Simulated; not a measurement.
# I4Pd6, ωPBEh: a self-consistent calculation at fixed positions

Program: an electronic-structure code (development build), plane waves with its own PAW datasets. The cell is a known structure type with other elements put in, at an estimated volume. It was generated, and needn't be a real material.

## Input

Lengths are in Å, energies in eV and positions fractional. Keys for the starting density, mixing and convergence are left out.

```yaml
crystal:
  lattice:
    - [0.0, 5.58065, 0.0]
    - [8.617534, -2.790325, 0.0]
    - [0.0, 0.0, -5.544568]
  atoms:
    - { symbol: I, position: [0.3, 0.2, 0.75] }
    - { symbol: I, position: [0.7, 0.8, 0.25] }
    - { symbol: I, position: [0.9, 0.2, 0.25] }
    - { symbol: I, position: [0.1, 0.8, 0.75] }
    - { symbol: Pd, position: [0.72, 0.0, 0.75] }
    - { symbol: Pd, position: [0.28, 0.0, 0.25] }
    - { symbol: Pd, position: [0.92, 0.4, 0.75] }
    - { symbol: Pd, position: [0.08, 0.6, 0.25] }
    - { symbol: Pd, position: [0.48, 0.4, 0.25] }
    - { symbol: Pd, position: [0.52, 0.6, 0.75] }
kpoints:
  mp_grid: { grid: [2, 1, 2], shift: [0, 0, 0] }
magnetization:
  spin_polarized: false
scf:
  occupations: { method: fermi_dirac }
hamiltonian:
  pseudopotentials: { kind: paw }
  xc: wpbeh
basis:
  ecutwfc: 420
```

## Result

The hybrid ran on the mesh above. Its free energy and density were then corrected to a 4×2×3 mesh, by adding the change that a PBE run showed between the two meshes.

- Free energy: -71887.3139 eV per cell, -7188.7314 eV per atom (its zero depends on the PAW datasets)
- Valence electrons: 176
- k-points at the start of the run: 4
- Spin: not polarised

Electrons near each atom are the smooth valence density's integral over a sphere (radii in Å: I 1.40, Pd 1.40). The spheres may overlap, only waves up to 11 Å⁻¹ are summed, and the values aren't ionic charges.

| Atom | Electrons |
|---|---|
| I 1 | 14.89 |
| I 2 | 14.89 |
| I 3 | 14.89 |
| I 4 | 14.89 |
| Pd 5 | 16.95 |
| Pd 6 | 16.95 |
| Pd 7 | 16.91 |
| Pd 8 | 16.91 |
| Pd 9 | 16.90 |
| Pd 10 | 16.90 |

Long-wave Fourier components of the smooth valence density, as its integral over the cell times exp(-iG·r), in electrons:

| h k l | d, Å | Re | Im |
|---|---|---|---|
| 0 1 0 | 8.617 | -1.59 | 0.00 |
| 1 0 0 | 5.309 | 4.58 | 0.00 |
| 1 -1 0 | 5.309 | 4.56 | 0.00 |
| 0 2 0 | 4.309 | 5.28 | 0.00 |
| 1 1 0 | 4.003 | -1.44 | 0.00 |
| 1 -2 0 | 4.003 | -1.45 | 0.00 |
| 1 0 1 | 3.835 | -6.57 | 0.00 |
| 1 0 -1 | 3.835 | 6.57 | 0.00 |
| 1 -1 1 | 3.835 | -6.56 | 0.00 |
| 1 -1 -1 | 3.835 | 6.56 | 0.00 |
| 1 1 1 | 3.245 | 2.44 | 0.00 |
| 1 1 -1 | 3.245 | -2.44 | 0.00 |
| 1 -2 1 | 3.245 | 2.45 | 0.00 |
| 1 -2 -1 | 3.245 | -2.45 | 0.00 |

This state isn't known to be the ground state.
